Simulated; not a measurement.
# Al3Y3Ge2Ni, PBE: a self-consistent calculation at fixed positions

Program: an electronic-structure code (development build), plane waves with its own PAW datasets. The cell is strained, with displaced atoms. It was generated, and needn't be a real material.

## Input

Lengths are in Å, energies in eV and positions fractional. Keys for the starting density, mixing and convergence are left out.

```yaml
crystal:
  lattice:
    - [7.262685, 0.031201, 0.055985]
    - [0.031201, 6.884569, 0.039323]
    - [0.033491, 0.023524, 4.254039]
  atoms:
    - { symbol: Al, position: [0.260854, 0.985219, 0.544569] }
    - { symbol: Al, position: [0.77563, 0.750813, 0.474604] }
    - { symbol: Al, position: [0.996764, 0.201839, 0.456137] }
    - { symbol: "Y", position: [0.592766, 0.966359, 0.993971] }
    - { symbol: "Y", position: [0.409125, 0.447407, 0.018403] }
    - { symbol: "Y", position: [0.997124, 0.62783, 0.035463] }
    - { symbol: Ge, position: [0.363129, 0.665366, 0.537994] }
    - { symbol: Ge, position: [0.651851, 0.325689, 0.515454] }
    - { symbol: Ni, position: [0.990976, 0.016955, 0.040907] }
kpoints:
  mp_grid: { grid: [3, 3, 4], shift: [0.0, 0.5, 0.0] }
magnetization:
  spin_polarized: false
scf:
  occupations: { method: fermi_dirac }
  lower_state_search: "off"
hamiltonian:
  pseudopotentials: { kind: paw }
  xc: pbe
basis:
  ecutwfc: 420
```

## Result

- Free energy: -27587.4651 eV per cell, -3065.2739 eV per atom (its zero depends on the PAW datasets)
- Energy extrapolated to zero smearing: -27587.3432 eV per cell
- Valence electrons: 88
- k-points at the start of the run: 19
- Spin: not polarised

Electrons near each atom are the smooth valence density's integral over a sphere (radii in Å: Al 1.40, Y 1.40, Ge 1.40, Ni 1.38). The spheres may overlap, only waves up to 11 Å⁻¹ are summed, and the values aren't ionic charges.

| Atom | Electrons |
|---|---|
| Al 1 | 2.08 |
| Al 2 | 2.08 |
| Al 3 | 2.16 |
| Y 4 | 8.86 |
| Y 5 | 9.04 |
| Y 6 | 8.94 |
| Ge 7 | 13.19 |
| Ge 8 | 12.82 |
| Ni 9 | 17.55 |

Long-wave Fourier components of the smooth valence density, as its integral over the cell times exp(-iG·r), in electrons:

| h k l | d, Å | Re | Im |
|---|---|---|---|
| 1 0 0 | 7.262 | -2.79 | 2.08 |
| 0 1 0 | 6.884 | 1.23 | 3.83 |
| 1 1 0 | 5.018 | 30.7 | 10.7 |
| 1 -1 0 | 4.974 | 5.23 | 4.78 |
| 0 0 1 | 4.253 | 10.1 | -2.55 |
| 1 0 1 | 3.695 | 23.1 | -7.15 |
| 1 0 -1 | 3.646 | 20.5 | 7.71 |
| 0 1 1 | 3.637 | 18.1 | -0.85 |
| 2 0 0 | 3.631 | 20.1 | 2.90 |
| 0 1 -1 | 3.601 | 20.2 | 6.00 |
| 0 2 0 | 3.442 | 12.3 | -3.90 |
| 1 1 1 | 3.275 | -9.78 | 11.4 |
| 1 -1 1 | 3.237 | 16.9 | -1.71 |
| 1 -1 -1 | 3.229 | 19.7 | 8.21 |

This state isn't known to be the ground state.
